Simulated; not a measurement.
# CH4, PBE: a self-consistent calculation at fixed positions

Program: an electronic-structure code (development build), plane waves with its own PAW datasets. The system is an isolated atom, molecule or cluster in a periodic box.

## Input

Lengths are in Å, energies in eV and positions fractional. Keys for the starting density, mixing and convergence are left out.

```yaml
crystal:
  lattice:
    - [11.581503, 0.0, 0.0]
    - [0.0, 11.781069, 0.0]
    - [0.0, 0.0, 11.66332]
  atoms:
    - { symbol: C, position: [0.499850267, 0.502616833, 0.49567469] }
    - { symbol: H, position: [0.439297975, 0.522119547, 0.563783658] }
    - { symbol: H, position: [0.554677677, 0.568143563, 0.457573594] }
    - { symbol: H, position: [0.46050774, 0.46604158, 0.436216342] }
    - { symbol: H, position: [0.560702025, 0.431856437, 0.524236692] }
kpoints:
  mp_grid: { grid: [1, 1, 1], shift: [0.0, 0.0, 0.0] }
magnetization:
  spin_polarized: false
scf:
  occupations: { method: fermi_dirac }
  lower_state_search: "off"
hamiltonian:
  pseudopotentials: { kind: paw }
  xc: pbe
basis:
  ecutwfc: 420
```

## Result

- Free energy: -314.9790 eV per cell, -62.9958 eV per atom (its zero depends on the PAW datasets)
- Energy extrapolated to zero smearing: -314.9790 eV per cell
- Valence electrons: 8
- k-points at the start of the run: 1
- Spin: not polarised

Electrons near each atom are the smooth valence density's integral over a sphere (radii in Å: C 1.06, H 0.66). The spheres may overlap, only waves up to 11 Å⁻¹ are summed, and the values aren't ionic charges.

| Atom | Electrons |
|---|---|
| C 1 | 4.73 |
| H 2 | 0.87 |
| H 3 | 0.86 |
| H 4 | 1.10 |
| H 5 | 0.81 |

Long-wave Fourier components of the smooth valence density, as its integral over the cell times exp(-iG·r), in electrons:

| h k l | d, Å | Re | Im |
|---|---|---|---|
| 0 1 0 | 11.781 | -7.55 | 0.00 |
| 0 0 1 | 11.663 | -7.55 | -0.20 |
| 1 0 0 | 11.582 | -7.53 | 0.09 |
| 0 1 1 | 8.289 | 7.16 | 0.19 |
| 0 1 -1 | 8.289 | 7.10 | -0.18 |
| 1 1 0 | 8.259 | 7.13 | -0.04 |
| 1 -1 0 | 8.259 | 7.09 | -0.04 |
| 1 0 1 | 8.218 | 7.17 | 0.09 |
| 1 0 -1 | 8.218 | 7.06 | -0.32 |
| 1 1 1 | 6.740 | -6.82 | -0.05 |
| 1 1 -1 | 6.740 | -6.66 | 0.17 |
| 1 -1 1 | 6.740 | -6.73 | -0.20 |
| 1 -1 -1 | 6.740 | -6.67 | 0.33 |
| 0 2 0 | 5.891 | 6.36 | 0.00 |

This state isn't known to be the ground state.
